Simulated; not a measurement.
# MgAlF5, a composed functional: a self-consistent calculation at fixed positions

Program: an electronic-structure code (development build), plane waves with its own PAW datasets. The cell is strained, with displaced atoms. It was generated, and needn't be a real material.

## Input

Lengths are in Å, energies in eV and positions fractional. Keys for the starting density, mixing and convergence are left out.

```yaml
crystal:
  lattice:
    - [-0.004275, -0.036196, 3.593994]
    - [3.720791, -3.139937, 1.823889]
    - [3.692301, 3.101045, -1.832658]
  atoms:
    - { symbol: Mg, position: [0.976267, 0.9963, 0.008597] }
    - { symbol: Al, position: [0.999225, 0.492695, 0.493125] }
    - { symbol: F, position: [0.007026, 0.73865, 0.742127] }
    - { symbol: F, position: [0.969122, 0.264501, 0.256031] }
    - { symbol: F, position: [0.486788, 0.503598, 0.488511] }
    - { symbol: F, position: [0.714343, 0.787182, 0.205413] }
    - { symbol: F, position: [0.29158, 0.211657, 0.784366] }
kpoints:
  mp_grid: { grid: [6, 4, 4], shift: [0.0, 0.0, 0.0] }
magnetization:
  spin_polarized: false
scf:
  occupations: { method: fermi_dirac }
  lower_state_search: "off"
hamiltonian:
  pseudopotentials: { kind: paw }
  xc:
    exchange: { pbe: { weight: 1.0, kappa: 1.261, mu: 0.156 } }
    correlation: pbe
basis:
  ecutwfc: 420
```

## Result

- Free energy: -6470.9501 eV per cell, -924.4214 eV per atom (its zero depends on the PAW datasets)
- Energy extrapolated to zero smearing: -6470.9501 eV per cell
- Valence electrons: 48
- k-points at the start of the run: 52
- Spin: not polarised

Electrons near each atom are the smooth valence density's integral over a sphere (radii in Å: Mg 1.40, Al 1.40, F 0.96). The spheres may overlap, only waves up to 11 Å⁻¹ are summed, and the values aren't ionic charges.

| Atom | Electrons |
|---|---|
| Mg 1 | 9.33 |
| Al 2 | 5.01 |
| F 3 | 6.79 |
| F 4 | 6.82 |
| F 5 | 6.84 |
| F 6 | 6.79 |
| F 7 | 6.79 |

Long-wave Fourier components of the smooth valence density, as its integral over the cell times exp(-iG·r), in electrons:

| h k l | d, Å | Re | Im |
|---|---|---|---|
| 0 1 0 | 4.782 | 2.45 | 0.32 |
| 0 0 1 | 4.733 | 3.08 | -0.83 |
| 0 1 1 | 3.706 | 14.3 | 0.63 |
| 1 0 -1 | 3.237 | -1.06 | 2.02 |
| 1 1 0 | 3.230 | 1.26 | 1.79 |
| 1 1 -1 | 3.137 | 10.3 | 2.49 |
| 0 1 -1 | 3.102 | 14.5 | 0.14 |
| 1 0 0 | 3.083 | 10.3 | 1.49 |
| 1 2 0 | 2.398 | -10.1 | 0.59 |
| 0 2 0 | 2.391 | -6.64 | 0.24 |
| 1 0 -2 | 2.391 | -10.1 | 1.52 |
| 1 -1 -1 | 2.379 | -9.74 | 0.36 |
| 0 0 2 | 2.366 | -6.62 | -0.64 |
| 1 1 1 | 2.361 | -10.0 | -0.56 |

This state isn't known to be the ground state.
